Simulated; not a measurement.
# Sb2, PBE: a self-consistent calculation at fixed positions

Program: an electronic-structure code (development build), plane waves with its own PAW datasets. The cell matches entry 9013011 of the Crystallography Open Database, at 0.987 times its volume per atom.

## Input

Lengths are in Å, energies in eV and positions fractional. Keys for the starting density, mixing and convergence are left out.

```yaml
crystal:
  lattice:
    - [3.31495351, 0.0, 0.0]
    - [-1.65747675, 2.87082938, 0.0]
    - [0.0, 0.0, 5.20636842]
  atoms:
    - { symbol: Sb, position: [0.33333, 0.66667, 0.25] }
    - { symbol: Sb, position: [0.66666, 0.33333, 0.75] }
kpoints:
  mp_grid: { grid: [6, 6, 4], shift: [0.0, 0.0, 0.5] }
magnetization:
  spin_polarized: false
scf:
  occupations: { method: fermi_dirac }
  lower_state_search: "off"
hamiltonian:
  pseudopotentials: { kind: paw }
  xc: pbe
basis:
  ecutwfc: 420
```

## Result

- Free energy: -12968.3902 eV per cell, -6484.1951 eV per atom (its zero depends on the PAW datasets)
- Energy extrapolated to zero smearing: -12968.3665 eV per cell
- Valence electrons: 30
- k-points at the start of the run: 14
- Spin: not polarised

Electrons near each atom are the smooth valence density's integral over a sphere (radii in Å: Sb 1.40). The spheres may overlap, only waves up to 11 Å⁻¹ are summed, and the values aren't ionic charges.

| Atom | Electrons |
|---|---|
| Sb 1 | 13.01 |
| Sb 2 | 13.01 |

Long-wave Fourier components of the smooth valence density, as its integral over the cell times exp(-iG·r), in electrons:

| h k l | d, Å | Re | Im |
|---|---|---|---|
| 0 1 0 | 2.871 | -8.48 | 0.00 |
| 1 -1 0 | 2.871 | -8.48 | 0.00 |
| 1 0 0 | 2.871 | -8.48 | 0.00 |
| 0 0 2 | 2.603 | -15.6 | 0.00 |
| 0 1 1 | 2.514 | 13.0 | 0.00 |
| 0 1 -1 | 2.514 | -13.0 | 0.00 |
| 1 -1 1 | 2.514 | 13.0 | 0.00 |
| 1 -1 -1 | 2.514 | -13.0 | 0.00 |
| 1 0 1 | 2.514 | -13.0 | 0.00 |
| 1 0 -1 | 2.514 | 13.0 | 0.00 |
| 0 1 2 | 1.928 | 5.59 | 0.00 |
| 0 1 -2 | 1.928 | 5.59 | 0.00 |
| 1 0 2 | 1.928 | 5.59 | 0.00 |
| 1 0 -2 | 1.928 | 5.59 | 0.00 |

This state isn't known to be the ground state.
